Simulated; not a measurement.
# SH, ωPBEh: a self-consistent calculation at fixed positions

Program: an electronic-structure code (development build), plane waves with its own PAW datasets. The system is an isolated atom, molecule or cluster in a periodic box.

## Input

Lengths are in Å, energies in eV and positions fractional. Keys for the starting density, mixing and convergence are left out.

```yaml
crystal:
  lattice:
    - [11.590435, 0.0, 0.0]
    - [0.0, 10.889181, 0.0]
    - [0.0, 0.0, 10.32091]
  atoms:
    - { symbol: S, position: [0.55618169, 0.491212461, 0.486255483], spin: 1.0 }
    - { symbol: H, position: [0.44381831, 0.508787539, 0.513744517] }
kpoints:
  mp_grid: { grid: [1, 1, 1], shift: [0, 0, 0] }
magnetization:
  spin_polarized: true
scf:
  occupations: { method: fermi_dirac }
hamiltonian:
  pseudopotentials: { kind: paw }
  xc: wpbeh
basis:
  ecutwfc: 420
```

## Result

- Free energy: -917.7624 eV per cell, -458.8812 eV per atom (its zero depends on the PAW datasets)
- Energy extrapolated to zero smearing: -917.7624 eV per cell
- Valence electrons: 7
- k-points at the start of the run: 1
- Spin: collinear
- Total spin moment of the cell: about 1.0 μB

Electrons near each atom are the smooth valence density's integral over a sphere (radii in Å: S 1.32, H 0.66). The spheres may overlap, only waves up to 11 Å⁻¹ are summed, and the values aren't ionic charges. The spin moments are the program's own, from other spheres that don't overlap.

| Atom | Electrons | Spin moment, μB |
|---|---|---|
| S 1 | 5.17 | 0.13 |
| H 2 | 0.76 | -0.01 |

Long-wave Fourier components of the smooth valence density, as its integral over the cell times exp(-iG·r), in electrons:

| h k l | d, Å | Re | Im |
|---|---|---|---|
| 1 0 0 | 11.590 | -6.23 | 1.70 |
| 0 1 0 | 10.889 | -6.56 | -0.27 |
| 0 0 1 | 10.321 | -6.47 | -0.41 |
| 1 1 0 | 7.936 | 5.94 | -1.33 |
| 1 -1 0 | 7.936 | 5.74 | -1.82 |
| 1 0 1 | 7.708 | 5.92 | -1.18 |
| 1 0 -1 | 7.708 | 5.61 | -1.93 |
| 0 1 1 | 7.491 | 5.96 | 0.62 |
| 0 1 -1 | 7.491 | 6.17 | -0.14 |
| 1 1 1 | 6.291 | -5.54 | 0.85 |
| 1 1 -1 | 6.291 | -5.45 | 1.59 |
| 1 -1 1 | 6.291 | -5.56 | 1.34 |
| 1 -1 -1 | 6.291 | -5.08 | 1.97 |
| 2 0 0 | 5.795 | 4.32 | -2.64 |

This state isn't known to be the ground state.
